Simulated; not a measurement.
# Zr4Cu2S8, PBEsol +U: a self-consistent calculation at fixed positions

Program: an electronic-structure code (development build), plane waves with its own PAW datasets. The cell is strained, with displaced atoms. It was generated, and needn't be a real material.

## Input

Lengths are in Å, energies in eV and positions fractional. Keys for the starting density, mixing and convergence are left out.

```yaml
crystal:
  lattice:
    - [-0.016418, 5.040736, 5.197394]
    - [5.33113, 0.031364, 5.149612]
    - [5.405128, 5.066952, -0.042633]
  atoms:
    - { symbol: Zr, position: [0.602847, 0.612027, 0.659234], spin: 0.0 }
    - { symbol: Zr, position: [0.12937, 0.65285, 0.598904], spin: 0.0 }
    - { symbol: Zr, position: [0.661611, 0.630263, 0.105036], spin: 0.0 }
    - { symbol: Zr, position: [0.633039, 0.103725, 0.631938], spin: 0.0 }
    - { symbol: Cu, position: [0.986896, 0.00795, 0.000527], spin: 1.0 }
    - { symbol: Cu, position: [0.294339, 0.159942, 0.363181], spin: 1.0 }
    - { symbol: S, position: [0.31804, 0.415803, 0.375823], spin: 0.0 }
    - { symbol: S, position: [0.38338, 0.858492, 0.880095], spin: 0.0 }
    - { symbol: S, position: [0.399553, 0.374126, 0.877194], spin: 0.0 }
    - { symbol: S, position: [0.870638, 0.367071, 0.849326], spin: 0.0 }
    - { symbol: S, position: [0.860137, 0.384153, 0.414039], spin: 0.0 }
    - { symbol: S, position: [0.875657, 0.844639, 0.875347], spin: 0.0 }
    - { symbol: S, position: [0.361898, 0.858207, 0.397839], spin: 0.0 }
    - { symbol: S, position: [0.876731, 0.903407, 0.372484], spin: 0.0 }
kpoints:
  mp_grid: { grid: [3, 3, 3], shift: [0.0, 0.5, 0.0] }
magnetization:
  spin_polarized: true
scf:
  occupations: { method: fermi_dirac }
  lower_state_search: "off"
hamiltonian:
  pseudopotentials: { kind: paw }
  xc: pbesol
  hubbard:
    projectors: all-electron-ortho-atomic
    sites: [{ species: Cu, l: d, u_eff: 6.54 }]
basis:
  ecutwfc: 420
```

## Result

- Free energy: -36785.6425 eV per cell, -2627.5459 eV per atom (its zero depends on the PAW datasets)
- Energy extrapolated to zero smearing: -36785.5399 eV per cell
- Valence electrons: 134
- k-points at the start of the run: 14
- Spin: collinear, with every site's spin moment under 0.01 μB

Electrons near each atom are the smooth valence density's integral over a sphere (radii in Å: Zr 1.40, Cu 1.40, S 1.32). The spheres may overlap, only waves up to 11 Å⁻¹ are summed, and the values aren't ionic charges.

| Atom | Electrons |
|---|---|
| Zr 1 | 10.35 |
| Zr 2 | 10.27 |
| Zr 3 | 10.12 |
| Zr 4 | 10.04 |
| Cu 5 | 18.79 |
| Cu 6 | 19.16 |
| S 7 | 5.53 |
| S 8 | 5.48 |
| S 9 | 5.42 |
| S 10 | 5.55 |
| S 11 | 5.39 |
| S 12 | 5.69 |
| S 13 | 5.93 |
| S 14 | 5.50 |

Long-wave Fourier components of the smooth valence density, as its integral over the cell times exp(-iG·r), in electrons:

| h k l | d, Å | Re | Im |
|---|---|---|---|
| 0 0 1 | 6.055 | -7.53 | 3.44 |
| 1 0 0 | 6.014 | 0.72 | -1.45 |
| 1 1 1 | 5.992 | 11.4 | 5.01 |
| 0 1 0 | 5.944 | 13.4 | 1.16 |
| 0 1 1 | 5.375 | -1.48 | 1.20 |
| 1 1 0 | 5.194 | 3.27 | -4.12 |
| 1 0 1 | 5.038 | 1.86 | 15.2 |
| 1 0 -1 | 3.768 | 30.2 | 15.7 |
| 1 2 1 | 3.704 | 31.3 | -7.44 |
| 1 1 2 | 3.696 | 22.0 | -11.8 |
| 1 -1 0 | 3.656 | 25.4 | -8.88 |
| 2 1 1 | 3.618 | 27.1 | -13.6 |
| 0 1 -1 | 3.614 | 19.6 | 14.9 |
| 0 1 2 | 3.236 | 33.9 | 17.3 |

This state isn't known to be the ground state.
